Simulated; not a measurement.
# V2O8Mo, RPBE: a self-consistent calculation at fixed positions

Program: an electronic-structure code (development build), plane waves with its own PAW datasets. The cell matches entry 1538319 of the Crystallography Open Database, at 0.974 times its volume per atom.

## Input

Lengths are in Å, energies in eV and positions fractional. Keys for the starting density, mixing and convergence are left out.

```yaml
crystal:
  lattice:
    - [9.61589148, 1.79430552, 0.0]
    - [9.61589148, -1.79430552, 0.0]
    - [0.0, 0.0, -4.09418885]
  atoms:
    - { symbol: V, position: [0.1866, 0.1866, 0.0246] }
    - { symbol: V, position: [0.8134, 0.8134, 0.0246] }
    - { symbol: O, position: [0.189, 0.189, 0.4823] }
    - { symbol: O, position: [0.811, 0.811, 0.4823] }
    - { symbol: O, position: [0.0961, 0.0961, 0.9064] }
    - { symbol: O, position: [0.9039, 0.9039, 0.9064] }
    - { symbol: Mo, position: [0.0, 0.0, 0.0284] }
    - { symbol: O, position: [0.7018, 0.7018, 0.8885] }
    - { symbol: O, position: [0.2982, 0.2982, 0.8885] }
    - { symbol: O, position: [0.0, 0.0, 0.4446] }
    - { symbol: O, position: [0.5, 0.5, 0.0704] }
kpoints:
  mp_grid: { grid: [5, 5, 5], shift: [0.5, 0.5, 0.0] }
magnetization:
  spin_polarized: true
scf:
  occupations: { method: gaussian, width: 0.2174 }
hamiltonian:
  pseudopotentials: { kind: paw }
  xc: rpbe
basis:
  ecutwfc: 420
```

## Result

- Free energy: -15350.2554 eV per cell, -1395.4778 eV per atom (its zero depends on the PAW datasets)
- Energy extrapolated to zero smearing: -15350.2412 eV per cell
- Valence electrons: 88
- k-points at the start of the run: 27
- Spin: collinear, with every site's spin moment under 0.01 μB

Electrons near each atom are the smooth valence density's integral over a sphere (radii in Å: V 1.40, O 0.95, Mo 1.40). The spheres may overlap, only waves up to 11 Å⁻¹ are summed, and the values aren't ionic charges.

| Atom | Electrons |
|---|---|
| V 1 | 13.17 |
| V 2 | 13.17 |
| O 3 | 5.49 |
| O 4 | 5.49 |
| O 5 | 5.72 |
| O 6 | 5.72 |
| Mo 7 | 14.37 |
| O 8 | 5.67 |
| O 9 | 5.67 |
| O 10 | 5.77 |
| O 11 | 5.92 |

Long-wave Fourier components of the smooth valence density, as the integral over the cell of the density times exp(-iG·r), in electrons:

| h k l | d, Å | Re | Im |
|---|---|---|---|
| 1 1 0 | 9.616 | -6.37 | 0.00 |
| 2 2 0 | 4.808 | 16.8 | 0.00 |
| 0 0 1 | 4.094 | 34.5 | 2.41 |
| 1 1 1 | 3.767 | -0.26 | -5.96 |
| 1 1 -1 | 3.767 | -0.26 | 5.96 |
| 0 1 0 | 3.528 | 24.2 | 0.00 |
| 1 0 0 | 3.528 | 24.2 | 0.00 |
| 3 3 0 | 3.205 | 29.7 | 0.00 |
| 1 2 0 | 3.131 | -11.1 | 0.00 |
| 2 1 0 | 3.131 | -11.1 | 0.00 |
| 2 2 1 | 3.117 | 3.56 | -6.70 |
| 2 2 -1 | 3.117 | 3.56 | 6.70 |
| 0 1 1 | 2.672 | 5.38 | -0.01 |
| 0 1 -1 | 2.672 | 5.38 | 0.01 |

This state isn't known to be the ground state.
